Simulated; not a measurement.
# NaScSe2, PBE: a self-consistent calculation at fixed positions

Program: an electronic-structure code (development build), plane waves with its own PAW datasets. The cell is strained, with displaced atoms. It was generated, and needn't be a real material.

## Input

Lengths are in Å, energies in eV and positions fractional. Keys for the starting density, mixing and convergence are left out.

```yaml
crystal:
  lattice:
    - [1.87921, 3.302328, -0.060576]
    - [-1.919086, 3.325351, -0.017163]
    - [-0.063171, -2.288274, 6.805019]
  atoms:
    - { symbol: Na, position: [0.002815, 0.016507, 0.963944] }
    - { symbol: Sc, position: [0.560081, 0.504884, 0.507733] }
    - { symbol: Se, position: [0.2107, 0.244645, 0.706916] }
    - { symbol: Se, position: [0.751355, 0.811419, 0.262556] }
kpoints:
  mp_grid: { grid: [6, 6, 3], shift: [0.0, 0.0, 0.5] }
magnetization:
  spin_polarized: false
scf:
  occupations: { method: fermi_dirac }
  lower_state_search: "off"
hamiltonian:
  pseudopotentials: { kind: paw }
  xc: pbe
basis:
  ecutwfc: 420
```

## Result

- Free energy: -14565.9699 eV per cell, -3641.4925 eV per atom (its zero depends on the PAW datasets)
- Energy extrapolated to zero smearing: -14565.9696 eV per cell
- Valence electrons: 52
- k-points at the start of the run: 56
- Spin: not polarised

Electrons near each atom are the smooth valence density's integral over a sphere (radii in Å: Na 1.40, Sc 1.40, Se 1.40). The spheres may overlap, only waves up to 11 Å⁻¹ are summed, and the values aren't ionic charges.

| Atom | Electrons |
|---|---|
| Na 1 | 8.35 |
| Sc 2 | 9.71 |
| Se 3 | 15.35 |
| Se 4 | 15.13 |

Long-wave Fourier components of the smooth valence density, as its integral over the cell times exp(-iG·r), in electrons:

| h k l | d, Å | Re | Im |
|---|---|---|---|
| 0 0 1 | 6.776 | -6.60 | 1.75 |
| 0 0 2 | 3.388 | -8.62 | -1.83 |
| 1 1 -1 | 3.282 | -3.58 | 0.64 |
| 0 1 0 | 3.274 | 4.85 | -1.39 |
| 1 0 0 | 3.219 | 3.58 | 2.68 |
| 1 0 -1 | 3.148 | -9.79 | -4.34 |
| 0 1 -1 | 3.142 | -8.78 | 4.00 |
| 1 1 0 | 3.128 | -8.49 | -2.23 |
| 1 1 -2 | 2.806 | 31.4 | -10.5 |
| 0 1 1 | 2.786 | 31.5 | -1.21 |
| 1 0 1 | 2.716 | 30.4 | 3.13 |
| 1 0 -2 | 2.592 | 4.58 | -1.54 |
| 0 1 -2 | 2.558 | 2.39 | -4.62 |
| 1 1 1 | 2.539 | 10.8 | 3.40 |

This state isn't known to be the ground state.
